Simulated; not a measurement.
# Tl4S4, a composed functional: a self-consistent calculation at fixed positions

Program: an electronic-structure code (development build), plane waves with its own PAW datasets. The cell is strained, with displaced atoms. It was generated, and needn't be a real material.

## Input

Lengths are in Å, energies in eV and positions fractional. Keys for the starting density, mixing and convergence are left out.

```yaml
crystal:
  lattice:
    - [-3.816122, 3.751506, 3.32876]
    - [3.781384, -3.748891, 3.285991]
    - [3.84005, 3.772819, -3.325766]
  atoms:
    - { symbol: Tl, position: [0.765769, 0.264958, 0.50465] }
    - { symbol: Tl, position: [0.257883, 0.738625, 0.507718] }
    - { symbol: Tl, position: [0.239915, 0.243825, 0.007498] }
    - { symbol: Tl, position: [0.748314, 0.750949, 0.995798] }
    - { symbol: S, position: [0.687469, 0.204801, 0.865137] }
    - { symbol: S, position: [0.214796, 0.350492, 0.516252] }
    - { symbol: S, position: [0.33116, 0.818962, 0.145899] }
    - { symbol: S, position: [0.805735, 0.669096, 0.478108] }
kpoints:
  mp_grid: { grid: [4, 4, 4], shift: [0.5, 0.5, 0.0] }
magnetization:
  spin_polarized: false
scf:
  occupations: { method: fermi_dirac }
  lower_state_search: "off"
hamiltonian:
  pseudopotentials: { kind: paw }
  xc: { exchange: slater, correlation: none }
basis:
  ecutwfc: 420
```

## Result

- Free energy: -47004.0077 eV per cell, -5875.5010 eV per atom (its zero depends on the PAW datasets)
- Energy extrapolated to zero smearing: -47004.0016 eV per cell
- Valence electrons: 76
- k-points at the start of the run: 32
- Spin: not polarised

Electrons near each atom are the smooth valence density's integral over a sphere (radii in Å: Tl 1.40, S 1.32). The spheres may overlap, only waves up to 11 Å⁻¹ are summed, and the values aren't ionic charges.

| Atom | Electrons |
|---|---|
| Tl 1 | 11.37 |
| Tl 2 | 11.42 |
| Tl 3 | 11.18 |
| Tl 4 | 11.18 |
| S 5 | 5.15 |
| S 6 | 5.26 |
| S 7 | 5.15 |
| S 8 | 5.18 |

Long-wave Fourier components of the smooth valence density, as its integral over the cell times exp(-iG·r), in electrons:

| h k l | d, Å | Re | Im |
|---|---|---|---|
| 0 0 1 | 5.371 | -3.18 | 0.22 |
| 1 -1 0 | 5.338 | -2.97 | 1.53 |
| 1 0 -1 | 5.021 | 0.81 | 0.27 |
| 1 0 0 | 4.970 | -0.34 | 0.06 |
| 0 1 0 | 4.970 | -2.84 | 0.10 |
| 0 1 -1 | 4.966 | 2.43 | -0.06 |
| 1 -1 -1 | 3.811 | 24.9 | -0.05 |
| 1 -1 1 | 3.762 | 24.4 | -1.51 |
| 1 1 -1 | 3.307 | -18.0 | -1.71 |
| 1 0 -2 | 3.041 | 9.76 | -0.13 |
| 2 -1 -1 | 3.029 | -6.14 | 0.54 |
| 0 1 1 | 3.019 | 9.09 | -0.73 |
| 0 1 -2 | 3.016 | -6.93 | 0.15 |
| 1 0 1 | 3.006 | -6.23 | 0.53 |

This state isn't known to be the ground state.
